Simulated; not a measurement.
# N2V4, LDA: a self-consistent calculation at fixed positions

Program: an electronic-structure code (development build), plane waves with its own PAW datasets. The cell is a known structure type with other elements put in, at an estimated volume. It was generated, and needn't be a real material.

## Input

Lengths are in Å, energies in eV and positions fractional. Keys for the starting density, mixing and convergence are left out.

```yaml
crystal:
  lattice:
    - [2.726473, 0.0, 0.0]
    - [0.0, 4.721809, 0.0]
    - [0.0, 0.0, 4.356629]
  atoms:
    - { symbol: "N", position: [0.0, 0.0, 0.0] }
    - { symbol: "N", position: [0.5, 0.5, 0.5] }
    - { symbol: V, position: [0.0, 0.351, 0.242], spin: 2, spin_axis: [0.76998, -0.56969, -0.28736] }
    - { symbol: V, position: [0.5, 0.149, 0.742], spin: 2, spin_axis: [0.38447, -0.90955, 0.15782] }
    - { symbol: V, position: [0.0, 0.649, 0.758], spin: 2, spin_axis: [-0.91343, -0.40225, 0.06206] }
    - { symbol: V, position: [0.5, 0.851, 0.258], spin: 2, spin_axis: [0.79385, 0.25327, 0.55286] }
kpoints:
  mp_grid: { grid: [7, 4, 4], shift: [0.0, 0.0, 0.0] }
magnetization:
  noncollinear: true
  spin_orbit: false
scf:
  occupations: { method: fermi_dirac }
hamiltonian:
  pseudopotentials: { kind: paw }
  xc: lda
basis:
  ecutwfc: 420
```

## Result

- Free energy: -12196.2817 eV per cell, -2032.7136 eV per atom (its zero depends on the PAW datasets)
- Energy extrapolated to zero smearing: -12196.2277 eV per cell
- Valence electrons: 62
- k-points at the start of the run: 64
- Spin: spinor wavefunctions, with every site's spin moment under 0.01 μB

Electrons near each atom are the smooth valence density's integral over a sphere (radii in Å: N 1.02, V 1.40). The spheres may overlap, only waves up to 11 Å⁻¹ are summed, and the values aren't ionic charges.

| Atom | Electrons |
|---|---|
| N 1 | 5.37 |
| N 2 | 5.37 |
| V 3 | 13.45 |
| V 4 | 13.45 |
| V 5 | 13.45 |
| V 6 | 13.45 |

Long-wave Fourier components of the smooth valence density, as its integral over the cell times exp(-iG·r), in electrons:

| h k l | d, Å | Re | Im |
|---|---|---|---|
| 0 1 1 | 3.202 | 5.84 | 0.00 |
| 0 1 -1 | 3.202 | 5.84 | 0.00 |
| 1 1 0 | 2.361 | -10.9 | 0.00 |
| 1 -1 0 | 2.361 | -10.9 | 0.00 |
| 0 2 0 | 2.361 | -2.72 | 0.00 |
| 1 0 1 | 2.311 | 6.51 | 0.00 |
| 1 0 -1 | 2.311 | 6.51 | 0.00 |
| 0 0 2 | 2.178 | -20.1 | 0.00 |
| 1 1 1 | 2.076 | -19.1 | 0.00 |
| 1 1 -1 | 2.076 | 19.1 | 0.00 |
| 1 -1 1 | 2.076 | 19.1 | 0.00 |
| 1 -1 -1 | 2.076 | -19.1 | 0.00 |
| 0 2 1 | 2.076 | 22.6 | 0.00 |
| 0 2 -1 | 2.076 | -22.6 | 0.00 |

This state isn't known to be the ground state.
